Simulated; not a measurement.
# Ge2Ag2La2, PBE: a self-consistent calculation at fixed positions

Program: an electronic-structure code (development build), plane waves with its own PAW datasets. The cell is a slab in vacuum. It was generated, and needn't be a real material.

## Input

Lengths are in Å, energies in eV and positions fractional. Keys for the starting density, mixing and convergence are left out.

```yaml
crystal:
  lattice:
    - [4.660732, 0.0, 0.0]
    - [2.396441, 4.038071, 0.0]
    - [0.0, 0.0, 18.780399]
  atoms:
    - { symbol: Ge, position: [0.306942, 0.369242, 0.362045] }
    - { symbol: Ge, position: [0.656616, 0.691399, 0.148871] }
    - { symbol: Ag, position: [0.275211, 0.388373, 0.169833] }
    - { symbol: Ag, position: [0.620777, 0.708835, 0.372081] }
    - { symbol: La, position: [0.980924, 0.018835, 0.272091] }
    - { symbol: La, position: [0.963401, 0.000934, 0.067514] }
kpoints:
  mp_grid: { grid: [5, 5, 1], shift: [0.5, 0.5, 0.0] }
magnetization:
  spin_polarized: false
scf:
  occupations: { method: fermi_dirac }
  lower_state_search: "off"
hamiltonian:
  pseudopotentials: { kind: paw }
  xc: pbe
basis:
  ecutwfc: 420
```

## Result

- Free energy: -36272.4677 eV per cell, -6045.4113 eV per atom (its zero depends on the PAW datasets)
- Energy extrapolated to zero smearing: -36272.3852 eV per cell
- Valence electrons: 88
- k-points at the start of the run: 13
- Spin: not polarised

Electrons near each atom are the smooth valence density's integral over a sphere (radii in Å: Ge 1.40, Ag 1.40, La 1.40). The spheres may overlap, only waves up to 11 Å⁻¹ are summed, and the values aren't ionic charges.

| Atom | Electrons |
|---|---|
| Ge 1 | 12.82 |
| Ge 2 | 12.98 |
| Ag 3 | 18.15 |
| Ag 4 | 18.06 |
| La 5 | 8.17 |
| La 6 | 8.19 |

Long-wave Fourier components of the smooth valence density, as the integral over the cell of the density times exp(-iG·r), in electrons:

| h k l | d, Å | Re | Im |
|---|---|---|---|
| 0 0 1 | 18.780 | 3.44 | -66.6 |
| 0 0 2 | 9.390 | -19.5 | -1.49 |
| 0 0 3 | 6.260 | 0.25 | -21.6 |
| 0 0 4 | 4.695 | -38.8 | 5.34 |
| 1 1 0 | 4.065 | -14.7 | 1.87 |
| 0 1 0 | 4.038 | -15.1 | 6.38 |
| 1 0 0 | 4.008 | -11.7 | -3.58 |
| 1 1 1 | 3.973 | 7.46 | 17.2 |
| 1 1 -1 | 3.973 | 2.27 | -8.19 |
| 0 1 1 | 3.948 | 7.43 | 10.5 |
| 0 1 -1 | 3.948 | 0.61 | -16.5 |
| 1 0 1 | 3.920 | 4.62 | 8.86 |
| 1 0 -1 | 3.920 | 14.1 | -10.4 |
| 0 0 5 | 3.756 | 14.5 | 34.8 |

This state isn't known to be the ground state.
